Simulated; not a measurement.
# Ca4Te4, r2SCAN: a self-consistent calculation at fixed positions

Program: an electronic-structure code (development build), plane waves with its own PAW datasets. The cell is disordered. It was generated, and needn't be a real material.

## Input

Lengths are in Å, energies in eV and positions fractional. Keys for the starting density, mixing and convergence are left out.

```yaml
crystal:
  lattice:
    - [7.391484, -0.872968, -0.696965]
    - [-0.122755, 4.902293, -0.123367]
    - [0.233939, -1.325454, 8.130803]
  atoms:
    - { symbol: Ca, position: [0.754951, 0.862003, 0.28488] }
    - { symbol: Ca, position: [0.474879, 0.920309, 0.617169] }
    - { symbol: Ca, position: [0.033954, 0.02515, 0.655833] }
    - { symbol: Ca, position: [0.113409, 0.635334, 0.988889] }
    - { symbol: Te, position: [0.446961, 0.317575, 0.110349] }
    - { symbol: Te, position: [0.74438, 0.513518, 0.728633] }
    - { symbol: Te, position: [0.195018, 0.390417, 0.388272] }
    - { symbol: Te, position: [0.768958, 0.101105, 0.951007] }
kpoints:
  mp_grid: { grid: [3, 4, 3], shift: [0.0, 0.5, 0.0] }
magnetization:
  spin_polarized: false
scf:
  occupations: { method: fermi_dirac, width: 0.0492 }
  lower_state_search: "off"
hamiltonian:
  pseudopotentials: { kind: paw }
  xc: r2scan
basis:
  ecutwfc: 500
```

## Result

- Free energy: -35271.2829 eV per cell, -4408.9104 eV per atom (its zero depends on the PAW datasets)
- Energy extrapolated to zero smearing: -35271.2689 eV per cell
- Valence electrons: 104
- k-points at the start of the run: 18
- Spin: not polarised

Electrons near each atom are the smooth valence density's integral over a sphere (radii in Å: Ca 1.40, Te 1.40). The spheres may overlap, only waves up to 11 Å⁻¹ are summed, and the values aren't ionic charges.

| Atom | Electrons |
|---|---|
| Ca 1 | 8.29 |
| Ca 2 | 8.34 |
| Ca 3 | 8.38 |
| Ca 4 | 8.29 |
| Te 5 | 14.07 |
| Te 6 | 14.16 |
| Te 7 | 14.07 |
| Te 8 | 14.19 |

Long-wave Fourier components of the smooth valence density, as the integral over the cell of the density times exp(-iG·r), in electrons:

| h k l | d, Å | Re | Im |
|---|---|---|---|
| 0 0 1 | 8.076 | 7.51 | 5.55 |
| 1 0 0 | 7.383 | -0.80 | 10.3 |
| 1 0 -1 | 5.659 | 13.8 | 5.58 |
| 1 0 1 | 5.261 | -22.0 | 18.4 |
| 0 1 0 | 4.765 | -3.83 | -12.5 |
| 0 1 -1 | 4.505 | 7.84 | -13.0 |
| 1 -1 0 | 4.309 | 6.82 | 6.65 |
| 0 0 2 | 4.038 | 1.12 | -5.82 |
| 1 -1 1 | 4.032 | 3.77 | -19.3 |
| 0 1 1 | 3.793 | -6.73 | -1.77 |
| 1 1 0 | 3.755 | -5.34 | 18.2 |
| 2 0 0 | 3.692 | -15.2 | -4.99 |
| 1 1 -1 | 3.683 | -10.7 | 9.41 |
| 1 0 -2 | 3.657 | 2.68 | -29.5 |

This state isn't known to be the ground state.
